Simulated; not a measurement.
# SeCs2Br6, r2SCAN with spin-orbit coupling: a self-consistent calculation at fixed positions

Program: an electronic-structure code (development build), plane waves with its own PAW datasets. The cell is a known structure type with other elements put in, at an estimated volume. It was generated, and needn't be a real material.

## Input

Lengths are in Å, energies in eV and positions fractional. Keys for the starting density, mixing and convergence are left out.

```yaml
crystal:
  lattice:
    - [0.0, 5.256641, 5.256641]
    - [5.256641, 0.0, 5.256641]
    - [5.256641, 5.256641, 0.0]
  atoms:
    - { symbol: Se, position: [0.0, 0.0, 0.0] }
    - { symbol: Cs, position: [0.25, 0.25, 0.25] }
    - { symbol: Cs, position: [0.75, 0.75, 0.75] }
    - { symbol: Br, position: [0.765, 0.235, 0.235] }
    - { symbol: Br, position: [0.235, 0.765, 0.235] }
    - { symbol: Br, position: [0.235, 0.765, 0.765] }
    - { symbol: Br, position: [0.765, 0.235, 0.765] }
    - { symbol: Br, position: [0.235, 0.235, 0.765] }
    - { symbol: Br, position: [0.765, 0.765, 0.235] }
kpoints:
  mp_grid: { grid: [3, 3, 3], shift: [0.0, 0.0, 0.0] }
magnetization:
  noncollinear: true
  spin_orbit: true
scf:
  occupations: { method: fermi_dirac }
hamiltonian:
  pseudopotentials: { kind: paw_fr }
  xc: r2scan
basis:
  ecutwfc: 500
```

## Result

- Free energy: -33566.9218 eV per cell, -3729.6580 eV per atom (its zero depends on the PAW datasets)
- Energy extrapolated to zero smearing: -33566.9218 eV per cell
- Valence electrons: 76
- k-points at the start of the run: 4
- Spin: spinor wavefunctions, with every site's spin moment under 0.01 μB

Electrons near each atom are the smooth valence density's integral over a sphere (radii in Å: Se 1.40, Cs 1.40, Br 1.40). The spheres may overlap, only waves up to 11 Å⁻¹ are summed, and the values aren't ionic charges.

| Atom | Electrons |
|---|---|
| Se 1 | 15.01 |
| Cs 2 | 6.68 |
| Cs 3 | 6.68 |
| Br 4 | 6.12 |
| Br 5 | 6.12 |
| Br 6 | 6.12 |
| Br 7 | 6.12 |
| Br 8 | 6.12 |
| Br 9 | 6.12 |

Long-wave Fourier components of the smooth valence density, as its integral over the cell times exp(-iG·r), in electrons:

| h k l | d, Å | Re | Im |
|---|---|---|---|
| 0 0 1 | 6.070 | 17.3 | 0.00 |
| 0 1 0 | 6.070 | 17.3 | 0.00 |
| 1 0 0 | 6.070 | 17.3 | 0.00 |
| 1 1 1 | 6.070 | 17.3 | 0.00 |
| 0 1 1 | 5.257 | 12.2 | 0.00 |
| 1 0 1 | 5.257 | 12.2 | 0.00 |
| 1 1 0 | 5.257 | 12.2 | 0.00 |
| 0 1 -1 | 3.717 | 12.7 | 0.00 |
| 1 0 -1 | 3.717 | 12.7 | 0.00 |
| 1 1 2 | 3.717 | 12.7 | 0.00 |
| 1 2 1 | 3.717 | 12.7 | 0.00 |
| 1 -1 0 | 3.717 | 12.7 | 0.00 |
| 2 1 1 | 3.717 | 12.7 | 0.00 |
| 1 1 -1 | 3.170 | 10.4 | 0.00 |

This state isn't known to be the ground state.
